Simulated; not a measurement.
# O6NdNbBa2, BLYP +U: a self-consistent calculation at fixed positions

Program: an electronic-structure code (development build), plane waves with its own PAW datasets. The cell is strained, with displaced atoms. It was generated, and needn't be a real material.

## Input

Lengths are in Å, energies in eV and positions fractional. Keys for the starting density, mixing and convergence are left out.

```yaml
crystal:
  lattice:
    - [2.974534, 2.911648, 4.052155]
    - [2.867019, -2.947676, 4.153953]
    - [3.081159, 3.05579, -4.215944]
  atoms:
    - { symbol: O, position: [0.289936, 0.95077, 0.190416] }
    - { symbol: O, position: [0.234632, 0.50653, 0.803919] }
    - { symbol: O, position: [0.715916, 0.033554, 0.785492] }
    - { symbol: O, position: [0.756852, 0.483398, 0.19933] }
    - { symbol: Nd, position: [0.012943, 0.490043, 0.496255], spin: 3.0 }
    - { symbol: O, position: [0.276477, 0.544024, 0.272463] }
    - { symbol: O, position: [0.724236, 0.466128, 0.737487] }
    - { symbol: Nb, position: [0.508827, 0.483384, 0.988604], spin: -1.0 }
    - { symbol: Ba, position: [0.770353, 0.982477, 0.234276] }
    - { symbol: Ba, position: [0.241788, 0.003573, 0.76306] }
kpoints:
  mp_grid: { grid: [4, 5, 4], shift: [0.5, 0.5, 0.0] }
magnetization:
  spin_polarized: true
  magnetic_field: -74.1
scf:
  occupations: { method: fermi_dirac }
hamiltonian:
  pseudopotentials: { kind: paw }
  xc: blyp
  hubbard:
    projectors: all-electron-ortho-atomic
    sites:
      - { species: Nb, l: d, u_eff: 3.21 }
      - { species: Nd, l: f, u_eff: 4.7 }
basis:
  ecutwfc: 420
```

## Result

- Free energy: -27279.4589 eV per cell, -2727.9459 eV per atom (its zero depends on the PAW datasets)
- Energy extrapolated to zero smearing: -27279.4589 eV per cell
- Valence electrons: 83
- k-points at the start of the run: 40
- Spin: collinear
- Total spin moment of the cell: about -3.0 μB

Electrons near each atom are the smooth valence density's integral over a sphere (radii in Å: O 0.95, Nd 1.40, Nb 1.40, Ba 1.40). The spheres may overlap, only waves up to 11 Å⁻¹ are summed, and the values aren't ionic charges. The spin moments are the program's own, from other spheres that don't overlap.

| Atom | Electrons | Spin moment, μB |
|---|---|---|
| O 1 | 5.82 | 0.01 |
| O 2 | 5.80 | 0.01 |
| O 3 | 5.86 | 0.01 |
| O 4 | 5.78 | 0.01 |
| Nd 5 | 11.82 | -2.83 |
| O 6 | 5.82 | 0.01 |
| O 7 | 5.83 | 0.01 |
| Nb 8 | 12.74 | 0.00 |
| Ba 9 | 7.42 | 0.00 |
| Ba 10 | 7.42 | 0.00 |

Long-wave Fourier components of the smooth valence density, as its integral over the cell times exp(-iG·r), in electrons:

| h k l | d, Å | Re | Im |
|---|---|---|---|
| 0 0 1 | 4.877 | 6.27 | 0.67 |
| 0 1 -1 | 4.856 | -3.08 | -0.04 |
| 1 1 0 | 4.775 | 4.54 | 0.48 |
| 1 0 0 | 4.701 | -2.01 | -0.28 |
| 1 0 1 | 4.248 | -17.5 | -0.04 |
| 1 1 -1 | 4.131 | 17.0 | -0.29 |
| 0 1 0 | 4.098 | -17.4 | -0.49 |
| 0 1 -2 | 3.024 | -12.0 | 1.56 |
| 1 1 1 | 2.972 | 10.5 | -0.95 |
| 1 -1 1 | 2.927 | 10.6 | -1.78 |
| 1 2 -1 | 2.922 | -11.3 | -2.04 |
| 2 1 0 | 2.903 | -11.5 | 1.27 |
| 1 0 -1 | 2.897 | -10.6 | 1.00 |
| 1 0 2 | 2.585 | 5.00 | -1.24 |

This state isn't known to be the ground state. An open f shell has many self-consistent states, and a run often ends in a higher one.
